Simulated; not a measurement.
# MoO2, r2SCAN: a self-consistent calculation at fixed positions

Program: an electronic-structure code (development build), plane waves with its own PAW datasets. The system is an isolated atom, molecule or cluster in a periodic box.

## Input

Lengths are in Å, energies in eV and positions fractional. Keys for the starting density, mixing and convergence are left out.

```yaml
crystal:
  lattice:
    - [13.917222, 0.0, 0.0]
    - [0.0, 12.968255, 0.0]
    - [0.0, 0.0, 13.983707]
  atoms:
    - { symbol: Mo, position: [0.493425432, 0.497122934, 0.499515168] }
    - { symbol: O, position: [0.404750501, 0.434368569, 0.402826127] }
    - { symbol: O, position: [0.595249499, 0.565631431, 0.597173873] }
kpoints:
  mp_grid: { grid: [1, 1, 1], shift: [0.0, 0.0, 0.0] }
magnetization:
  spin_polarized: false
scf:
  occupations: { method: fermi_dirac }
  lower_state_search: "off"
hamiltonian:
  pseudopotentials: { kind: paw }
  xc: r2scan
basis:
  ecutwfc: 500
```

## Result

- Free energy: -6094.5505 eV per cell, -2031.5168 eV per atom (its zero depends on the PAW datasets)
- Energy extrapolated to zero smearing: -6094.4043 eV per cell
- Valence electrons: 26
- k-points at the start of the run: 1
- Spin: not polarised

Electrons near each atom are the smooth valence density's integral over a sphere (radii in Å: Mo 1.40, O 0.95). The spheres may overlap, only waves up to 11 Å⁻¹ are summed, and the values aren't ionic charges.

| Atom | Electrons |
|---|---|
| Mo 1 | 12.13 |
| O 2 | 5.43 |
| O 3 | 5.36 |

Long-wave Fourier components of the smooth valence density, as its integral over the cell times exp(-iG·r), in electrons:

| h k l | d, Å | Re | Im |
|---|---|---|---|
| 0 0 1 | 13.984 | -23.1 | -0.02 |
| 1 0 0 | 13.917 | -23.2 | -0.48 |
| 0 1 0 | 12.968 | -24.2 | -0.21 |
| 1 0 1 | 9.864 | 16.6 | 0.50 |
| 1 0 -1 | 9.864 | 24.8 | 0.45 |
| 0 1 1 | 9.509 | 18.7 | 0.23 |
| 0 1 -1 | 9.509 | 24.5 | 0.18 |
| 1 1 0 | 9.488 | 18.8 | 0.68 |
| 1 -1 0 | 9.488 | 24.5 | 0.27 |
| 1 1 1 | 7.851 | -11.2 | -0.69 |
| 1 1 -1 | 7.851 | -23.2 | -0.64 |
| 1 -1 1 | 7.851 | -20.5 | -0.29 |
| 1 -1 -1 | 7.851 | -23.1 | -0.24 |
| 0 0 2 | 6.992 | 15.8 | 0.05 |

This state isn't known to be the ground state.
